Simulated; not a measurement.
# Sb2Mn4O8, a composed functional: a self-consistent calculation at fixed positions

Program: an electronic-structure code (development build), plane waves with its own PAW datasets. The cell is a known structure type with other elements put in, at an estimated volume. It was generated, and needn't be a real material.

## Input

Lengths are in Å, energies in eV and positions fractional. Keys for the starting density, mixing and convergence are left out.

```yaml
crystal:
  lattice:
    - [-8.38231052, 0.0, 0.0]
    - [0.0, 0.0, 5.02462903]
    - [0.0, 4.57568364, 2.51231502]
  atoms:
    - { symbol: Sb, position: [0.75, 0.9704, 0.0598] }
    - { symbol: Sb, position: [0.25, 0.0302, 0.9402] }
    - { symbol: Mn, position: [0.9459, 0.361, 0.3434] }
    - { symbol: Mn, position: [0.0541, 0.7044, 0.6566] }
    - { symbol: Mn, position: [0.5541, 0.361, 0.3434] }
    - { symbol: Mn, position: [0.4459, 0.7044, 0.6566] }
    - { symbol: O, position: [0.9436, 0.9969, 0.3816] }
    - { symbol: O, position: [0.0564, 0.3785, 0.6184] }
    - { symbol: O, position: [0.5564, 0.9969, 0.3816] }
    - { symbol: O, position: [0.4436, 0.3785, 0.6184] }
    - { symbol: O, position: [0.0, 0.6412, 0.0] }
    - { symbol: O, position: [0.5, 0.6412, 0.0] }
    - { symbol: O, position: [0.75, 0.4678, 0.3698] }
    - { symbol: O, position: [0.25, 0.8376, 0.6302] }
kpoints:
  mp_grid: { grid: [2, 4, 4], shift: [0.0, 0.0, 0.5] }
magnetization:
  spin_polarized: false
scf:
  occupations: { method: fermi_dirac, width: 0.0768 }
  lower_state_search: "off"
hamiltonian:
  pseudopotentials: { kind: paw }
  xc: { exchange: rpw86, correlation: vwn5 }
basis:
  ecutwfc: 420
```

## Result

- Free energy: -33629.5209 eV per cell, -2402.1086 eV per atom (its zero depends on the PAW datasets)
- Energy extrapolated to zero smearing: -33629.3871 eV per cell
- Valence electrons: 138
- k-points at the start of the run: 12
- Spin: not polarised

Electrons near each atom are the smooth valence density's integral over a sphere (radii in Å: Sb 1.40, Mn 1.40, O 0.95). The spheres may overlap, only waves up to 11 Å⁻¹ are summed, and the values aren't ionic charges.

| Atom | Electrons |
|---|---|
| Sb 1 | 12.86 |
| Sb 2 | 12.86 |
| Mn 3 | 16.76 |
| Mn 4 | 16.76 |
| Mn 5 | 16.76 |
| Mn 6 | 16.76 |
| O 7 | 5.83 |
| O 8 | 5.83 |
| O 9 | 5.83 |
| O 10 | 5.83 |
| O 11 | 5.83 |
| O 12 | 5.83 |
| O 13 | 5.84 |
| O 14 | 5.84 |

Long-wave Fourier components of the smooth valence density, as its integral over the cell times exp(-iG·r), in electrons:

| h k l | d, Å | Re | Im |
|---|---|---|---|
| 0 0 1 | 4.576 | -18.6 | 0.00 |
| 0 1 0 | 4.404 | -6.90 | 9.18 |
| 0 1 1 | 4.404 | -6.90 | 9.18 |
| 2 0 0 | 4.191 | 31.5 | 0.00 |
| 1 0 1 | 4.016 | 33.3 | 0.00 |
| 1 0 -1 | 4.016 | -33.3 | 0.00 |
| 1 1 0 | 3.899 | 12.5 | -4.32 |
| 1 1 1 | 3.899 | -12.5 | 4.32 |
| 1 -1 0 | 3.899 | -12.5 | -4.32 |
| 1 -1 -1 | 3.899 | 12.5 | 4.32 |
| 2 0 1 | 3.091 | -29.7 | 0.00 |
| 2 0 -1 | 3.091 | -29.7 | 0.00 |
| 2 1 1 | 3.036 | -34.2 | 2.60 |
| 2 -1 -1 | 3.036 | -34.2 | -2.60 |

This state isn't known to be the ground state.
